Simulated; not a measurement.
# Se, PBE: a self-consistent calculation at fixed positions

Program: an electronic-structure code (development build), plane waves with its own PAW datasets. The system is an isolated atom, molecule or cluster in a periodic box.

## Input

Lengths are in Å, energies in eV and positions fractional. Keys for the starting density, mixing and convergence are left out.

```yaml
crystal:
  lattice:
    - [10.288603, 0.0, 0.0]
    - [0.0, 8.598182, 0.0]
    - [0.0, 0.0, 10.771618]
  atoms:
    - { symbol: Se, position: [0.431655, 0.722199, 0.071339] }
kpoints:
  mp_grid: { grid: [1, 1, 1], shift: [0.0, 0.0, 0.0] }
magnetization:
  spin_polarized: false
scf:
  occupations: { method: methfessel_paxton, width: 0.0102 }
  lower_state_search: "off"
hamiltonian:
  pseudopotentials: { kind: paw }
  xc: pbe
basis:
  ecutwfc: 420
```

## Result

- Free energy: -5465.5909 eV per cell, -5465.5909 eV per atom (its zero depends on the PAW datasets)
- Energy extrapolated to zero smearing: -5465.5890 eV per cell
- Valence electrons: 16
- k-points at the start of the run: 1
- Spin: not polarised

Electrons near each atom are the smooth valence density's integral over a sphere (radii in Å: Se 1.40). The spheres may overlap, only waves up to 11 Å⁻¹ are summed, and the values aren't ionic charges.

| Atom | Electrons |
|---|---|
| Se 1 | 14.45 |

Long-wave Fourier components of the smooth valence density, as its integral over the cell times exp(-iG·r), in electrons:

| h k l | d, Å | Re | Im |
|---|---|---|---|
| 0 0 1 | 10.772 | 13.9 | -6.67 |
| 1 0 0 | 10.289 | -13.9 | -6.39 |
| 0 1 0 | 8.598 | -2.62 | 14.9 |
| 1 0 1 | 7.440 | -14.8 | 0.28 |
| 1 0 -1 | 7.440 | -9.45 | -11.4 |
| 0 1 1 | 6.720 | 3.93 | 14.0 |
| 0 1 -1 | 6.720 | -8.49 | 11.8 |
| 1 1 0 | 6.598 | 8.24 | -11.9 |
| 1 -1 0 | 6.598 | -3.65 | 14.0 |
| 1 1 1 | 5.626 | 2.18 | -13.8 |
| 1 1 -1 | 5.626 | 12.2 | -6.95 |
| 1 -1 1 | 5.626 | 2.70 | 13.8 |
| 1 -1 -1 | 5.626 | -9.06 | 10.7 |
| 0 0 2 | 5.386 | 8.65 | -10.8 |

This state isn't known to be the ground state.
